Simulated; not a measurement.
# DyIn, PBE +U with spin-orbit coupling: a self-consistent calculation at fixed positions

Program: an electronic-structure code (development build), plane waves with its own PAW datasets. The cell is a known structure type with other elements put in, then strained and with its atoms displaced. It was generated, and needn't be a real material.

## Input

Lengths are in Å, energies in eV and positions fractional. Keys for the starting density, mixing and convergence are left out.

```yaml
crystal:
  lattice:
    - [3.701489, 0.093945, 0.041696]
    - [0.093945, 3.766962, 0.026247]
    - [0.041696, 0.026247, 3.682422]
  atoms:
    - { symbol: Dy, position: [0.035889, 0.96075, 0.994787], spin: 5, spin_axis: [0.01132, 0.00713, 0.99991] }
    - { symbol: In, position: [0.519281, 0.492424, 0.482692] }
kpoints:
  mp_grid: { grid: [5, 5, 5], shift: [0.5, 0.5, 0.0] }
magnetization:
  noncollinear: true
  spin_orbit: true
scf:
  occupations: { method: methfessel_paxton, width: 0.0166 }
hamiltonian:
  pseudopotentials: { kind: paw_fr }
  xc: pbe
  hubbard:
    projectors: all-electron-ortho-atomic
    sites: [{ species: Dy, l: f, u: 8.23, j: 0.68 }]
basis:
  ecutwfc: 420
```

## Result

- Free energy: -16218.3595 eV per cell, -8109.1797 eV per atom (its zero depends on the PAW datasets)
- Energy extrapolated to zero smearing: -16218.3595 eV per cell
- Valence electrons: 33
- k-points at the start of the run: 125
- Spin: spinor wavefunctions
- Total spin moment of the cell: about (0.6, -0.6, 1.9) μB

Electrons near each atom are the smooth valence density's integral over a sphere (radii in Å: Dy 1.40, In 1.40). The spheres may overlap, only waves up to 11 Å⁻¹ are summed, and the values aren't ionic charges. The spin moments are the program's own, under a smooth weight round each atom that overlaps its neighbours', so an atom can show some of a neighbour's spin and they needn't add up to the total.

| Atom | Electrons | Spin moment (x, y, z), μB |
|---|---|---|
| Dy 1 | 18.04 | 0.58, -0.56, 1.76 |
| In 2 | 11.57 | 0.00, 0.00, 0.00 |

Eigenvalues of the Hubbard occupation matrices (spin and orbital together):

- Dy 1 4f: 0.00 0.00 0.00 0.00 0.98 0.99 0.99 0.99 0.99 0.99 0.99 1.00 1.00 1.00

Long-wave Fourier components of the smooth valence density, as its integral over the cell times exp(-iG·r), in electrons:

| h k l | d, Å | Re | Im |
|---|---|---|---|
| 0 1 0 | 3.763 | 5.19 | 3.16 |
| 1 0 0 | 3.697 | 5.30 | -2.17 |
| 0 0 1 | 3.682 | 5.60 | -0.50 |
| 1 1 0 | 2.706 | 18.6 | -0.25 |
| 0 1 1 | 2.649 | 17.8 | 4.25 |
| 1 0 1 | 2.638 | 18.1 | -2.30 |
| 0 1 -1 | 2.614 | 17.8 | 2.04 |
| 1 0 -1 | 2.580 | 17.3 | -4.39 |
| 1 -1 0 | 2.574 | 16.5 | -6.25 |
| 1 1 1 | 2.208 | 4.57 | 0.35 |
| 1 1 -1 | 2.154 | 4.59 | 0.83 |
| 1 -1 1 | 2.116 | 3.55 | -3.74 |
| 1 -1 -1 | 2.103 | 3.42 | -3.19 |
| 0 2 0 | 1.882 | 11.4 | 4.25 |

This state isn't known to be the ground state. An open f shell has many self-consistent states, and a run often ends in a higher one.
